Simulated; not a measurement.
# Nd4Pb2Zn9Cu, PBE: a self-consistent calculation at fixed positions

Program: an electronic-structure code (development build), plane waves with its own PAW datasets. The cell is a crystal's, with a point defect. It was generated, and needn't be a real material.

## Input

Lengths are in Å, energies in eV and positions fractional. Keys for the starting density, mixing and convergence are left out.

```yaml
crystal:
  lattice:
    - [4.538026, 0.002293, 0.003763]
    - [2.26474, -8.354016, 0.103229]
    - [-0.007695, 0.111197, -9.033037]
  atoms:
    - { symbol: Nd, position: [0.801776, 0.414628, 0.753891] }
    - { symbol: Nd, position: [0.201994, 0.590667, 0.239721] }
    - { symbol: Nd, position: [0.99587, 0.008265, 0.992906] }
    - { symbol: Nd, position: [0.013316, 0.998141, 0.496604] }
    - { symbol: Pb, position: [0.432427, 0.103739, 0.747035] }
    - { symbol: Pb, position: [0.545981, 0.88892, 0.25057] }
    - { symbol: Zn, position: [0.202884, 0.631796, 0.888858] }
    - { symbol: Zn, position: [0.821014, 0.37056, 0.393485] }
    - { symbol: Zn, position: [0.801729, 0.367195, 0.112868] }
    - { symbol: Zn, position: [0.194123, 0.629647, 0.610532] }
    - { symbol: Zn, position: [0.345979, 0.311182, 0.983599] }
    - { symbol: Zn, position: [0.648302, 0.687674, 0.486092] }
    - { symbol: Zn, position: [0.663002, 0.680845, 0.02045] }
    - { symbol: Zn, position: [0.341582, 0.306625, 0.507802] }
    - { symbol: Zn, position: [0.604994, 0.780819, 0.749465] }
    - { symbol: Cu, position: [0.385005, 0.214801, 0.243006] }
kpoints:
  mp_grid: { grid: [4, 2, 2], shift: [0.5, 0.0, 0.5] }
magnetization:
  spin_polarized: false
scf:
  occupations: { method: fermi_dirac }
  lower_state_search: "off"
hamiltonian:
  pseudopotentials: { kind: paw }
  xc: pbe
basis:
  ecutwfc: 420
```

## Result

- Free energy: -89632.0996 eV per cell, -5602.0062 eV per atom (its zero depends on the PAW datasets)
- Energy extrapolated to zero smearing: -89630.8032 eV per cell
- Valence electrons: 211
- k-points at the start of the run: 8
- Spin: not polarised

Electrons near each atom are the smooth valence density's integral over a sphere (radii in Å: Nd 1.40, Pb 1.40, Zn 1.40, Cu 1.40). The spheres may overlap, only waves up to 11 Å⁻¹ are summed, and the values aren't ionic charges.

| Atom | Electrons |
|---|---|
| Nd 1 | 11.54 |
| Nd 2 | 11.53 |
| Nd 3 | 11.44 |
| Nd 4 | 11.45 |
| Pb 5 | 12.25 |
| Pb 6 | 12.24 |
| Zn 7 | 11.34 |
| Zn 8 | 11.32 |
| Zn 9 | 11.33 |
| Zn 10 | 11.33 |
| Zn 11 | 11.37 |
| Zn 12 | 11.36 |
| Zn 13 | 11.40 |
| Zn 14 | 11.33 |
| Zn 15 | 11.27 |
| Cu 16 | 18.40 |

Long-wave Fourier components of the smooth valence density, as its integral over the cell times exp(-iG·r), in electrons:

| h k l | d, Å | Re | Im |
|---|---|---|---|
| 0 0 1 | 9.031 | 1.18 | -7.21 |
| 0 1 0 | 8.353 | -18.5 | -6.80 |
| 0 1 -1 | 6.208 | 16.6 | 0.08 |
| 0 1 1 | 6.059 | -19.1 | -2.27 |
| 0 0 2 | 4.516 | -0.52 | -1.23 |
| 1 0 0 | 4.380 | -23.2 | -7.31 |
| 1 1 0 | 4.378 | -21.2 | -0.65 |
| 0 2 0 | 4.177 | -24.1 | -5.36 |
| 0 1 -2 | 4.013 | -7.95 | 3.43 |
| 1 1 -1 | 3.952 | -0.62 | -3.87 |
| 1 0 1 | 3.949 | -1.28 | 5.89 |
| 1 0 -1 | 3.934 | -0.37 | -4.20 |
| 0 1 2 | 3.932 | -6.98 | 5.84 |
| 1 1 1 | 3.927 | 3.04 | 8.12 |

This state isn't known to be the ground state.
